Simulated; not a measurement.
# Rb2SeBr6, PBE: a self-consistent calculation at fixed positions

Program: an electronic-structure code (development build), plane waves with its own PAW datasets. The cell is a known structure type with other elements put in, then strained and with its atoms displaced. It was generated, and needn't be a real material.

## Input

Lengths are in Å, energies in eV and positions fractional. Keys for the starting density, mixing and convergence are left out.

```yaml
crystal:
  lattice:
    - [0.011541, 5.084493, 5.08573]
    - [5.088703, 0.001835, 5.095435]
    - [5.093981, 5.099477, -0.003444]
  atoms:
    - { symbol: Rb, position: [0.221548, 0.25712, 0.258019] }
    - { symbol: Rb, position: [0.74867, 0.743447, 0.762162] }
    - { symbol: Se, position: [0.00236, 0.011745, 0.992554] }
    - { symbol: Br, position: [0.744938, 0.242794, 0.259834] }
    - { symbol: Br, position: [0.258496, 0.75261, 0.232731] }
    - { symbol: Br, position: [0.236291, 0.752797, 0.752374] }
    - { symbol: Br, position: [0.762934, 0.253045, 0.738419] }
    - { symbol: Br, position: [0.249043, 0.249743, 0.749761] }
    - { symbol: Br, position: [0.761581, 0.760879, 0.244013] }
kpoints:
  mp_grid: { grid: [3, 3, 3], shift: [0.5, 0.0, 0.0] }
magnetization:
  spin_polarized: false
scf:
  occupations: { method: fermi_dirac }
  lower_state_search: "off"
hamiltonian:
  pseudopotentials: { kind: paw }
  xc: pbe
basis:
  ecutwfc: 420
```

## Result

- Free energy: -28710.5973 eV per cell, -3190.0664 eV per atom (its zero depends on the PAW datasets)
- Energy extrapolated to zero smearing: -28710.5972 eV per cell
- Valence electrons: 76
- k-points at the start of the run: 14
- Spin: not polarised

Electrons near each atom are the smooth valence density's integral over a sphere (radii in Å: Rb 1.40, Se 1.40, Br 1.40). The spheres may overlap, only waves up to 11 Å⁻¹ are summed, and the values aren't ionic charges.

| Atom | Electrons |
|---|---|
| Rb 1 | 7.46 |
| Rb 2 | 7.46 |
| Se 3 | 14.93 |
| Br 4 | 6.07 |
| Br 5 | 6.08 |
| Br 6 | 6.07 |
| Br 7 | 6.08 |
| Br 8 | 6.10 |
| Br 9 | 6.09 |

Long-wave Fourier components of the smooth valence density, as its integral over the cell times exp(-iG·r), in electrons:

| h k l | d, Å | Re | Im |
|---|---|---|---|
| 0 0 1 | 5.886 | 14.4 | 0.65 |
| 1 1 1 | 5.881 | 14.0 | -0.62 |
| 0 1 0 | 5.878 | 14.1 | -1.00 |
| 1 0 0 | 5.863 | 16.1 | -0.10 |
| 1 1 0 | 5.092 | 10.7 | -1.84 |
| 1 0 1 | 5.091 | 10.7 | -0.14 |
| 0 1 1 | 5.085 | 10.6 | 1.35 |
| 0 1 -1 | 3.605 | 14.2 | 0.83 |
| 1 1 2 | 3.604 | 14.2 | -1.21 |
| 1 2 1 | 3.601 | 14.2 | -0.95 |
| 1 0 -1 | 3.596 | 14.0 | -0.65 |
| 2 1 1 | 3.596 | 14.1 | 2.33 |
| 1 -1 0 | 3.592 | 14.1 | 1.70 |
| 1 0 2 | 3.074 | 9.11 | 0.82 |

This state isn't known to be the ground state.
